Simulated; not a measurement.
# Br6B2, PBE0: a self-consistent calculation at fixed positions

Program: an electronic-structure code (development build), plane waves with its own PAW datasets. The cell is strained, with displaced atoms. It was generated, and needn't be a real material.

## Input

Lengths are in Å, energies in eV and positions fractional. Keys for the starting density, mixing and convergence are left out.

```yaml
crystal:
  lattice:
    - [6.506477, 0.006174, -0.162592]
    - [-3.247891, 5.754752, 0.200097]
    - [-0.174217, 0.146987, 6.944343]
  atoms:
    - { symbol: Br, position: [0.336712, 0.989109, 0.240497] }
    - { symbol: Br, position: [0.329504, 0.344104, 0.747915] }
    - { symbol: Br, position: [0.009341, 0.315372, 0.249981] }
    - { symbol: Br, position: [0.665701, 0.996093, 0.745615] }
    - { symbol: Br, position: [0.655041, 0.647162, 0.249274] }
    - { symbol: Br, position: [0.991471, 0.659174, 0.757427] }
    - { symbol: B, position: [0.326354, 0.66738, 0.251929] }
    - { symbol: B, position: [0.65974, 0.328217, 0.752257] }
kpoints:
  mp_grid: { grid: [2, 2, 2], shift: [0, 0, 0] }
magnetization:
  spin_polarized: false
scf:
  occupations: { method: fermi_dirac }
hamiltonian:
  pseudopotentials: { kind: paw }
  xc: pbe0
basis:
  ecutwfc: 420
```

## Result

The hybrid ran on the mesh above. Its free energy and density were then corrected to a 3×3×3 mesh, by adding the change that a PBE run showed between the two meshes.

- Free energy: -17021.9327 eV per cell, -2127.7416 eV per atom (its zero depends on the PAW datasets)
- Valence electrons: 48
- k-points at the start of the run: 8
- Spin: not polarised

Electrons near each atom are the smooth valence density's integral over a sphere (radii in Å: Br 1.40, B 1.15). The spheres may overlap, only waves up to 11 Å⁻¹ are summed, and the values aren't ionic charges.

| Atom | Electrons |
|---|---|
| Br 1 | 6.02 |
| Br 2 | 5.97 |
| Br 3 | 5.97 |
| Br 4 | 5.96 |
| Br 5 | 5.99 |
| Br 6 | 5.98 |
| B 7 | 2.23 |
| B 8 | 2.17 |

Long-wave Fourier components of the smooth valence density, as its integral over the cell times exp(-iG·r), in electrons:

| h k l | d, Å | Re | Im |
|---|---|---|---|
| 0 0 1 | 6.933 | 0.42 | -0.01 |
| 0 1 0 | 5.754 | -2.67 | -0.11 |
| 1 0 0 | 5.668 | -2.48 | -0.33 |
| 1 -1 0 | 5.652 | -1.64 | 0.90 |
| 1 -1 -1 | 4.525 | -3.32 | -0.36 |
| 0 1 1 | 4.522 | 2.88 | -0.10 |
| 1 0 -1 | 4.439 | 3.85 | -0.52 |
| 1 0 1 | 4.340 | -3.48 | 0.07 |
| 0 1 -1 | 4.339 | -2.71 | 0.57 |
| 1 -1 1 | 4.249 | 2.68 | -0.72 |
| 0 0 2 | 3.467 | -23.8 | -0.33 |
| 1 1 0 | 3.309 | -6.85 | -0.48 |
| 1 -2 0 | 3.299 | -9.34 | 1.07 |
| 2 -1 0 | 3.250 | -5.89 | 0.28 |

This state isn't known to be the ground state.
